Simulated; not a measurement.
# P2K4Be, r2SCAN: a self-consistent calculation at fixed positions

Program: an electronic-structure code (development build), plane waves with its own PAW datasets. The cell is strained, with displaced atoms. It was generated, and needn't be a real material.

## Input

Lengths are in Å, energies in eV and positions fractional. Keys for the starting density, mixing and convergence are left out.

```yaml
crystal:
  lattice:
    - [5.435112, -0.001042, 0.004175]
    - [-2.718459, 4.706849, 0.001731]
    - [0.00686, -3.13094, 8.148737]
  atoms:
    - { symbol: P, position: [0.078634, 0.157335, 0.234813] }
    - { symbol: P, position: [0.911481, 0.834904, 0.763049] }
    - { symbol: K, position: [0.371496, 0.749678, 0.131735] }
    - { symbol: K, position: [0.613625, 0.243382, 0.871734] }
    - { symbol: K, position: [0.21592, 0.419833, 0.627085] }
    - { symbol: K, position: [0.789034, 0.583477, 0.371368] }
    - { symbol: Be, position: [0.998965, 0.99673, 0.998332] }
kpoints:
  mp_grid: { grid: [4, 4, 3], shift: [0.5, 0.5, 0.0] }
magnetization:
  spin_polarized: false
scf:
  occupations: { method: fermi_dirac, width: 0.0197 }
  lower_state_search: "off"
hamiltonian:
  pseudopotentials: { kind: paw }
  xc: r2scan
basis:
  ecutwfc: 500
```

## Result

- Free energy: -7785.0910 eV per cell, -1112.1559 eV per atom (its zero depends on the PAW datasets)
- Energy extrapolated to zero smearing: -7785.0910 eV per cell
- Valence electrons: 48
- k-points at the start of the run: 24
- Spin: not polarised

Electrons near each atom are the smooth valence density's integral over a sphere (radii in Å: P 1.39, K 1.40, Be 1.31). The spheres may overlap, only waves up to 11 Å⁻¹ are summed, and the values aren't ionic charges.

| Atom | Electrons |
|---|---|
| P 1 | 4.56 |
| P 2 | 4.56 |
| K 3 | 7.86 |
| K 4 | 7.86 |
| K 5 | 7.85 |
| K 6 | 7.86 |
| Be 7 | 2.38 |

Long-wave Fourier components of the smooth valence density, as the integral over the cell of the density times exp(-iG·r), in electrons:

| h k l | d, Å | Re | Im |
|---|---|---|---|
| 0 0 1 | 8.151 | 2.38 | -0.15 |
| 1 0 0 | 4.623 | 0.79 | -0.30 |
| 1 -1 0 | 4.622 | 1.89 | -0.23 |
| 0 1 -1 | 4.620 | 1.40 | -0.24 |
| 0 1 0 | 4.395 | -6.44 | 0.23 |
| 1 -1 1 | 4.394 | -6.31 | 0.05 |
| 1 0 -1 | 4.389 | -6.14 | 0.32 |
| 0 0 2 | 4.076 | -6.62 | -0.05 |
| 1 0 1 | 3.733 | -6.95 | -0.56 |
| 1 -1 -1 | 3.729 | -7.31 | -0.50 |
| 0 1 -2 | 3.726 | -6.89 | -0.67 |
| 0 1 1 | 3.394 | 16.0 | -0.06 |
| 1 -1 2 | 3.393 | 16.1 | 0.01 |
| 1 0 -2 | 3.388 | 16.1 | 0.22 |

This state isn't known to be the ground state.
